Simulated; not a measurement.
# Lu2Pb4, a composed functional: a self-consistent calculation at fixed positions

Program: an electronic-structure code (development build), plane waves with its own PAW datasets. The cell is a known structure type with other elements put in, at an estimated volume, with no exact symmetry. It was generated, and needn't be a real material.

## Input

Lengths are in Å, energies in eV and positions fractional. Keys for the starting density, mixing and convergence are left out.

```yaml
crystal:
  lattice:
    - [0.00413624, 7.64140891, 0.00207063]
    - [3.81016581, 0.00206762, -0.00181293]
    - [1.90932694, 1.90955356, -6.73382792]
  atoms:
    - { symbol: Lu, position: [0.995245, 0.022334, 0.989631] }
    - { symbol: Lu, position: [0.495856, 0.003574, 0.001186] }
    - { symbol: Pb, position: [0.165282, 0.338721, 0.336838] }
    - { symbol: Pb, position: [0.665515, 0.329763, 0.337167] }
    - { symbol: Pb, position: [0.32911, 0.671748, 0.668082] }
    - { symbol: Pb, position: [0.82505, 0.671766, 0.662178] }
kpoints:
  mp_grid: { grid: [3, 5, 3], shift: [0.0, 0.0, 0.0] }
magnetization:
  spin_polarized: false
scf:
  occupations: { method: tetrahedron }
  lower_state_search: "off"
hamiltonian:
  pseudopotentials: { kind: paw }
  xc:
    exchange: { pbe: { weight: 1.0, kappa: 0.797, mu: 0.1487 } }
    correlation: lda
basis:
  ecutwfc: 420
```

## Result

- Free energy: -76955.7652 eV per cell, -12825.9609 eV per atom (its zero depends on the PAW datasets)
- Valence electrons: 106
- k-points at the start of the run: 23
- Spin: not polarised

Electrons near each atom are the smooth valence density's integral over a sphere (radii in Å: Lu 1.40, Pb 1.40). The spheres may overlap, only waves up to 11 Å⁻¹ are summed, and the values aren't ionic charges.

| Atom | Electrons |
|---|---|
| Lu 1 | 22.69 |
| Lu 2 | 22.69 |
| Pb 3 | 12.00 |
| Pb 4 | 12.00 |
| Pb 5 | 12.01 |
| Pb 6 | 12.01 |

Long-wave Fourier components of the smooth valence density, as its integral over the cell times exp(-iG·r), in electrons:

| h k l | d, Å | Re | Im |
|---|---|---|---|
| 1 0 0 | 7.352 | -0.27 | 0.24 |
| 0 0 1 | 6.733 | 20.4 | 1.48 |
| 1 0 1 | 5.817 | -0.06 | 0.92 |
| 1 0 -1 | 4.404 | -0.10 | -1.47 |
| 2 0 0 | 3.676 | 18.8 | 1.22 |
| 2 0 1 | 3.675 | 21.2 | 2.55 |
| 0 1 1 | 3.667 | 19.8 | -1.54 |
| 0 1 0 | 3.665 | 20.0 | -2.74 |
| 1 0 2 | 3.436 | 0.43 | 3.23 |
| 1 1 1 | 3.385 | 0.81 | -0.71 |
| 1 -1 0 | 3.381 | -0.49 | 2.56 |
| 0 0 2 | 3.367 | 20.6 | 2.33 |
| 1 1 0 | 3.188 | -0.10 | -1.77 |
| 1 -1 -1 | 3.188 | -0.06 | 0.52 |

This state isn't known to be the ground state.
